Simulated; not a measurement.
# S8Cu4La4, PBE: a self-consistent calculation at fixed positions

Program: an electronic-structure code (development build), plane waves with its own PAW datasets. The cell matches entry 2107253 of the Crystallography Open Database, at 1.027 times its volume per atom.

## Input

Lengths are in Å, energies in eV and positions fractional. Keys for the starting density, mixing and convergence are left out.

```yaml
crystal:
  lattice:
    - [4.237925, 0.0, 5.196419]
    - [0.0, 7.39065, 0.0]
    - [-4.690384, 0.0, 5.196419]
  atoms:
    - { symbol: S, position: [0.5877, 0.228, 0.9981] }
    - { symbol: S, position: [0.4123, 0.728, 0.5019] }
    - { symbol: S, position: [0.4123, 0.772, 0.0019] }
    - { symbol: S, position: [0.5877, 0.272, 0.4981] }
    - { symbol: S, position: [0.0858, 0.3822, 0.2204] }
    - { symbol: S, position: [0.9142, 0.8822, 0.2796] }
    - { symbol: S, position: [0.9142, 0.6178, 0.7796] }
    - { symbol: S, position: [0.0858, 0.1178, 0.7204] }
    - { symbol: Cu, position: [0.91, 0.1523, 0.0695] }
    - { symbol: Cu, position: [0.09, 0.6523, 0.4305] }
    - { symbol: Cu, position: [0.09, 0.8477, 0.9305] }
    - { symbol: Cu, position: [0.91, 0.3477, 0.5695] }
    - { symbol: La, position: [0.307, 0.0546, 0.3024] }
    - { symbol: La, position: [0.693, 0.5546, 0.1976] }
    - { symbol: La, position: [0.693, 0.9454, 0.6976] }
    - { symbol: La, position: [0.307, 0.4454, 0.8024] }
kpoints:
  mp_grid: { grid: [3, 3, 3], shift: [0.0, 0.0, 0.5] }
magnetization:
  spin_polarized: false
scf:
  occupations: { method: fermi_dirac }
  lower_state_search: "off"
hamiltonian:
  pseudopotentials: { kind: paw }
  xc: pbe
basis:
  ecutwfc: 420
```

## Result

- Free energy: -58741.0125 eV per cell, -3671.3133 eV per atom (its zero depends on the PAW datasets)
- Energy extrapolated to zero smearing: -58741.0123 eV per cell
- Valence electrons: 168
- k-points at the start of the run: 10
- Spin: not polarised

Electrons near each atom are the smooth valence density's integral over a sphere (radii in Å: S 1.32, Cu 1.40, La 1.40). The spheres may overlap, only waves up to 11 Å⁻¹ are summed, and the values aren't ionic charges.

| Atom | Electrons |
|---|---|
| S 1 | 5.42 |
| S 2 | 5.42 |
| S 3 | 5.42 |
| S 4 | 5.42 |
| S 5 | 5.39 |
| S 6 | 5.39 |
| S 7 | 5.39 |
| S 8 | 5.39 |
| Cu 9 | 18.51 |
| Cu 10 | 18.51 |
| Cu 11 | 18.51 |
| Cu 12 | 18.51 |
| La 13 | 8.15 |
| La 14 | 8.15 |
| La 15 | 8.15 |
| La 16 | 8.15 |

Long-wave Fourier components of the smooth valence density, as its integral over the cell times exp(-iG·r), in electrons:

| h k l | d, Å | Re | Im |
|---|---|---|---|
| 1 0 0 | 6.628 | 48.2 | 0.00 |
| 0 1 1 | 5.051 | 26.8 | 0.00 |
| 0 1 -1 | 5.051 | 26.8 | 0.00 |
| 1 1 0 | 4.934 | 24.0 | 0.00 |
| 1 -1 0 | 4.934 | -24.0 | 0.00 |
| 1 1 1 | 4.251 | 21.4 | 0.00 |
| 1 -1 1 | 4.251 | 21.4 | 0.00 |
| 1 1 -1 | 3.818 | 31.9 | 0.00 |
| 1 -1 -1 | 3.818 | 31.9 | 0.00 |
| 0 2 0 | 3.695 | -17.2 | 0.00 |
| 0 0 2 | 3.459 | 24.8 | 0.00 |
| 2 0 0 | 3.314 | 23.3 | 0.00 |
| 1 0 2 | 3.278 | 50.3 | 0.00 |
| 0 2 1 | 3.260 | -23.1 | 0.00 |

This state isn't known to be the ground state.
